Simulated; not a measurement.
# KBrO3, a composed functional: a self-consistent calculation at fixed positions

Program: an electronic-structure code (development build), plane waves with its own PAW datasets. The cell is strained, with displaced atoms. It was generated, and needn't be a real material.

## Input

Lengths are in Å, energies in eV and positions fractional. Keys for the starting density, mixing and convergence are left out.

```yaml
crystal:
  lattice:
    - [4.444693, -0.000744, 0.001041]
    - [0.309306, 4.428174, -0.003999]
    - [0.311036, 0.28464, 4.425989]
  atoms:
    - { symbol: K, position: [0.996014, 0.983002, 0.991251] }
    - { symbol: Br, position: [0.510115, 0.486927, 0.518172] }
    - { symbol: O, position: [0.579828, 0.578797, 0.126325] }
    - { symbol: O, position: [0.162906, 0.592148, 0.567817] }
    - { symbol: O, position: [0.570183, 0.097002, 0.578874] }
kpoints:
  mp_grid: { grid: [4, 4, 4], shift: [0.5, 0.5, 0.5] }
magnetization:
  spin_polarized: false
scf:
  occupations: { method: gaussian, width: 0.2273 }
  lower_state_search: "off"
hamiltonian:
  pseudopotentials: { kind: paw }
  xc: { exchange: { b88: 0.41, rpw86: 0.59 }, correlation: pbe }
basis:
  ecutwfc: 420
```

## Result

- Free energy: -6067.5253 eV per cell, -1213.5051 eV per atom (its zero depends on the PAW datasets)
- Energy extrapolated to zero smearing: -6067.5253 eV per cell
- Valence electrons: 34
- k-points at the start of the run: 32
- Spin: not polarised

Electrons near each atom are the smooth valence density's integral over a sphere (radii in Å: K 1.40, Br 1.40, O 0.95). The spheres may overlap, only waves up to 11 Å⁻¹ are summed, and the values aren't ionic charges.

| Atom | Electrons |
|---|---|
| K 1 | 7.83 |
| Br 2 | 7.92 |
| O 3 | 5.62 |
| O 4 | 5.82 |
| O 5 | 5.65 |

Long-wave Fourier components of the smooth valence density, as the integral over the cell of the density times exp(-iG·r), in electrons:

| h k l | d, Å | Re | Im |
|---|---|---|---|
| 0 0 1 | 4.426 | -3.29 | 1.78 |
| 1 0 0 | 4.424 | -4.30 | 0.80 |
| 0 1 0 | 4.419 | -2.35 | 2.80 |
| 1 0 1 | 3.237 | 9.09 | 5.27 |
| 1 1 0 | 3.234 | 8.55 | 5.49 |
| 0 1 1 | 3.231 | 7.26 | 5.45 |
| 0 1 -1 | 3.033 | 3.17 | -0.73 |
| 1 0 -1 | 3.031 | 4.03 | 1.44 |
| 1 -1 0 | 3.030 | 3.49 | 0.32 |
| 1 1 1 | 2.737 | -0.10 | -10.8 |
| 1 -1 1 | 2.502 | 11.4 | -6.63 |
| 1 1 -1 | 2.501 | 11.1 | -6.27 |
| 1 -1 -1 | 2.498 | 12.1 | 4.51 |
| 0 0 2 | 2.213 | 8.60 | -8.85 |

This state isn't known to be the ground state.
